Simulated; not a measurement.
# Mo4Se8Ga, PBE: a self-consistent calculation at fixed positions

Program: an electronic-structure code (development build), plane waves with its own PAW datasets. The cell is strained, with displaced atoms. It was generated, and needn't be a real material.

## Input

Lengths are in Å, energies in eV and positions fractional. Keys for the starting density, mixing and convergence are left out.

```yaml
crystal:
  lattice:
    - [-0.064161, 4.973729, 5.055163]
    - [4.978037, -0.026148, 5.01715]
    - [5.026575, 4.984253, -0.074685]
  atoms:
    - { symbol: Mo, position: [0.394585, 0.362656, 0.428178] }
    - { symbol: Mo, position: [0.821599, 0.378236, 0.361395] }
    - { symbol: Mo, position: [0.399583, 0.373334, 0.797589] }
    - { symbol: Mo, position: [0.352499, 0.808081, 0.424769] }
    - { symbol: Se, position: [0.66713, 0.623609, 0.622802] }
    - { symbol: Se, position: [0.026473, 0.626246, 0.681309] }
    - { symbol: Se, position: [0.623377, 0.614345, 0.122131] }
    - { symbol: Se, position: [0.631342, 0.07013, 0.686224] }
    - { symbol: Se, position: [0.125322, 0.115603, 0.151382] }
    - { symbol: Se, position: [0.552807, 0.136196, 0.161013] }
    - { symbol: Se, position: [0.123252, 0.149789, 0.589507] }
    - { symbol: Se, position: [0.138139, 0.579152, 0.148528] }
    - { symbol: Ga, position: [0.984027, 0.968932, 0.00065] }
kpoints:
  mp_grid: { grid: [3, 3, 3], shift: [0.0, 0.0, 0.5] }
magnetization:
  spin_polarized: false
scf:
  occupations: { method: fermi_dirac }
  lower_state_search: "off"
hamiltonian:
  pseudopotentials: { kind: paw }
  xc: pbe
basis:
  ecutwfc: 420
```

## Result

- Free energy: -67363.5243 eV per cell, -5181.8096 eV per atom (its zero depends on the PAW datasets)
- Energy extrapolated to zero smearing: -67363.4318 eV per cell
- Valence electrons: 197
- k-points at the start of the run: 14
- Spin: not polarised

Electrons near each atom are the smooth valence density's integral over a sphere (radii in Å: Mo 1.40, Se 1.40, Ga 1.40). The spheres may overlap, only waves up to 11 Å⁻¹ are summed, and the values aren't ionic charges.

| Atom | Electrons |
|---|---|
| Mo 1 | 12.89 |
| Mo 2 | 12.98 |
| Mo 3 | 12.86 |
| Mo 4 | 12.68 |
| Se 5 | 15.03 |
| Se 6 | 15.06 |
| Se 7 | 15.50 |
| Se 8 | 15.46 |
| Se 9 | 15.28 |
| Se 10 | 15.18 |
| Se 11 | 15.25 |
| Se 12 | 15.20 |
| Ga 13 | 12.19 |

Long-wave Fourier components of the smooth valence density, as the integral over the cell of the density times exp(-iG·r), in electrons:

| h k l | d, Å | Re | Im |
|---|---|---|---|
| 0 0 1 | 5.862 | -12.9 | -9.70 |
| 1 0 0 | 5.846 | -6.21 | -7.65 |
| 0 1 0 | 5.789 | -11.0 | -13.7 |
| 1 1 1 | 5.748 | -14.8 | 6.77 |
| 1 1 0 | 5.072 | -1.33 | 1.62 |
| 0 1 1 | 5.033 | 6.06 | 4.44 |
| 1 0 1 | 4.992 | 1.37 | 2.30 |
| 1 0 -1 | 3.613 | 17.6 | -1.25 |
| 0 1 -1 | 3.571 | 15.9 | 2.06 |
| 1 -1 0 | 3.550 | 15.1 | -11.7 |
| 2 1 1 | 3.545 | 19.4 | -1.16 |
| 1 1 2 | 3.539 | 13.4 | -1.68 |
| 1 2 1 | 3.534 | 10.6 | 9.31 |
| 1 1 -1 | 3.076 | 24.9 | 25.4 |

This state isn't known to be the ground state.
